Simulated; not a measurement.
# Se6Fe2P2, PBE: a self-consistent calculation at fixed positions

Program: an electronic-structure code (development build), plane waves with its own PAW datasets. The cell is a crystal's, with a point defect. It was generated, and needn't be a real material.

## Input

Lengths are in Å, energies in eV and positions fractional. Keys for the starting density, mixing and convergence are left out.

```yaml
crystal:
  lattice:
    - [6.362345, 0.003857, -0.067369]
    - [-3.177833, 5.340221, 0.016686]
    - [-3.251031, 1.75811, 6.688519]
  atoms:
    - { symbol: Se, position: [0.539301, 0.443936, 0.672785] }
    - { symbol: Fe, position: [0.820946, 0.151378, 0.479985] }
    - { symbol: Fe, position: [0.185263, 0.837484, 0.500561] }
    - { symbol: Se, position: [0.583826, 0.064052, 0.752115] }
    - { symbol: Se, position: [0.961149, 0.774668, 0.754111] }
    - { symbol: P, position: [0.261303, 0.432797, 0.770111] }
    - { symbol: P, position: [0.449003, 0.563112, 0.329524] }
    - { symbol: Se, position: [0.40699, 0.937425, 0.221467] }
    - { symbol: Se, position: [0.066612, 0.262853, 0.234768] }
    - { symbol: Se, position: [0.761493, 0.585088, 0.247156] }
kpoints:
  mp_grid: { grid: [4, 4, 3], shift: [0.5, 0.0, 0.0] }
magnetization:
  spin_polarized: false
scf:
  occupations: { method: fermi_dirac, width: 0.0101 }
  lower_state_search: "off"
hamiltonian:
  pseudopotentials: { kind: paw }
  xc: pbe
basis:
  ecutwfc: 420
```

## Result

- Free energy: -43283.0306 eV per cell, -4328.3031 eV per atom (its zero depends on the PAW datasets)
- Energy extrapolated to zero smearing: -43283.0297 eV per cell
- Valence electrons: 138
- k-points at the start of the run: 24
- Spin: not polarised

Electrons near each atom are the smooth valence density's integral over a sphere (radii in Å: Se 1.40, Fe 1.40, P 1.39). The spheres may overlap, only waves up to 11 Å⁻¹ are summed, and the values aren't ionic charges.

| Atom | Electrons |
|---|---|
| Se 1 | 15.41 |
| Fe 2 | 15.26 |
| Fe 3 | 15.28 |
| Se 4 | 14.95 |
| Se 5 | 14.88 |
| P 6 | 4.37 |
| P 7 | 4.95 |
| Se 8 | 15.00 |
| Se 9 | 15.03 |
| Se 10 | 14.97 |

Long-wave Fourier components of the smooth valence density, as its integral over the cell times exp(-iG·r), in electrons:

| h k l | d, Å | Re | Im |
|---|---|---|---|
| 0 0 1 | 6.659 | -32.8 | -2.73 |
| 1 -1 -1 | 5.290 | -9.63 | -2.08 |
| 1 0 0 | 5.246 | -1.50 | 9.29 |
| 0 1 0 | 5.169 | 11.0 | 2.50 |
| 1 0 -1 | 4.841 | 3.64 | 7.92 |
| 1 -1 0 | 4.763 | -10.5 | -14.3 |
| 0 1 1 | 4.699 | -10.6 | 3.22 |
| 1 -1 -2 | 3.714 | -3.03 | 17.4 |
| 0 1 -1 | 3.660 | -1.52 | -1.41 |
| 1 0 1 | 3.649 | -12.2 | -12.1 |
| 0 0 2 | 3.330 | -42.4 | -10.0 |
| 1 0 -2 | 3.260 | 16.2 | -19.5 |
| 1 -1 1 | 3.202 | 19.8 | 6.03 |
| 0 1 2 | 3.190 | 8.19 | 3.55 |

This state isn't known to be the ground state.
